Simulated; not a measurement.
# SrBiCs2Cl6, r2SCAN: a self-consistent calculation at fixed positions

Program: an electronic-structure code (development build), plane waves with its own PAW datasets. The cell is a known structure type with other elements put in, then strained and with its atoms displaced. It was generated, and needn't be a real material.

## Input

Lengths are in Å, energies in eV and positions fractional. Keys for the starting density, mixing and convergence are left out.

```yaml
crystal:
  lattice:
    - [-0.006756, 5.658943, 5.58342]
    - [5.471496, 0.088173, 5.488491]
    - [5.579082, 5.6716, -0.019413]
  atoms:
    - { symbol: Sr, position: [0.948624, 0.001859, 0.000107] }
    - { symbol: Bi, position: [0.472181, 0.524221, 0.473129] }
    - { symbol: Cs, position: [0.224107, 0.264768, 0.258966] }
    - { symbol: Cs, position: [0.771332, 0.759698, 0.743171] }
    - { symbol: Cl, position: [0.722995, 0.292898, 0.252707] }
    - { symbol: Cl, position: [0.260924, 0.718287, 0.282872] }
    - { symbol: Cl, position: [0.237853, 0.758858, 0.747942] }
    - { symbol: Cl, position: [0.783377, 0.203018, 0.747182] }
    - { symbol: Cl, position: [0.255036, 0.246889, 0.742291] }
    - { symbol: Cl, position: [0.73107, 0.754141, 0.279052] }
kpoints:
  mp_grid: { grid: [3, 3, 3], shift: [0.5, 0.5, 0.0] }
magnetization:
  spin_polarized: false
scf:
  occupations: { method: fermi_dirac }
  lower_state_search: "off"
hamiltonian:
  pseudopotentials: { kind: paw }
  xc: r2scan
basis:
  ecutwfc: 500
```

## Result

- Free energy: -33855.9579 eV per cell, -3385.5958 eV per atom (its zero depends on the PAW datasets)
- Energy extrapolated to zero smearing: -33855.8886 eV per cell
- Valence electrons: 85
- k-points at the start of the run: 14
- Spin: not polarised

Electrons near each atom are the smooth valence density's integral over a sphere (radii in Å: Sr 1.40, Bi 1.40, Cs 1.40, Cl 1.28). The spheres may overlap, only waves up to 11 Å⁻¹ are summed, and the values aren't ionic charges.

| Atom | Electrons |
|---|---|
| Sr 1 | 8.22 |
| Bi 2 | 12.91 |
| Cs 3 | 6.66 |
| Cs 4 | 6.67 |
| Cl 5 | 6.28 |
| Cl 6 | 6.37 |
| Cl 7 | 6.25 |
| Cl 8 | 6.33 |
| Cl 9 | 6.23 |
| Cl 10 | 6.29 |

Long-wave Fourier components of the smooth valence density, as its integral over the cell times exp(-iG·r), in electrons:

| h k l | d, Å | Re | Im |
|---|---|---|---|
| 0 0 1 | 6.479 | -8.07 | -1.65 |
| 1 0 0 | 6.460 | -3.44 | 0.16 |
| 1 1 1 | 6.448 | -7.11 | 0.27 |
| 0 1 0 | 6.314 | -5.04 | 2.09 |
| 1 0 1 | 5.620 | 18.2 | 10.2 |
| 1 1 0 | 5.544 | 18.3 | 3.66 |
| 0 1 1 | 5.527 | 18.6 | 4.00 |
| 1 1 2 | 3.977 | 14.8 | 4.97 |
| 2 1 1 | 3.974 | 13.6 | 8.55 |
| 1 0 -1 | 3.956 | 15.1 | -0.50 |
| 0 1 -1 | 3.920 | 15.2 | -9.15 |
| 1 -1 0 | 3.905 | 15.7 | 7.34 |
| 1 2 1 | 3.874 | 14.8 | 5.46 |
| 2 1 2 | 3.403 | -0.48 | -1.75 |

This state isn't known to be the ground state.
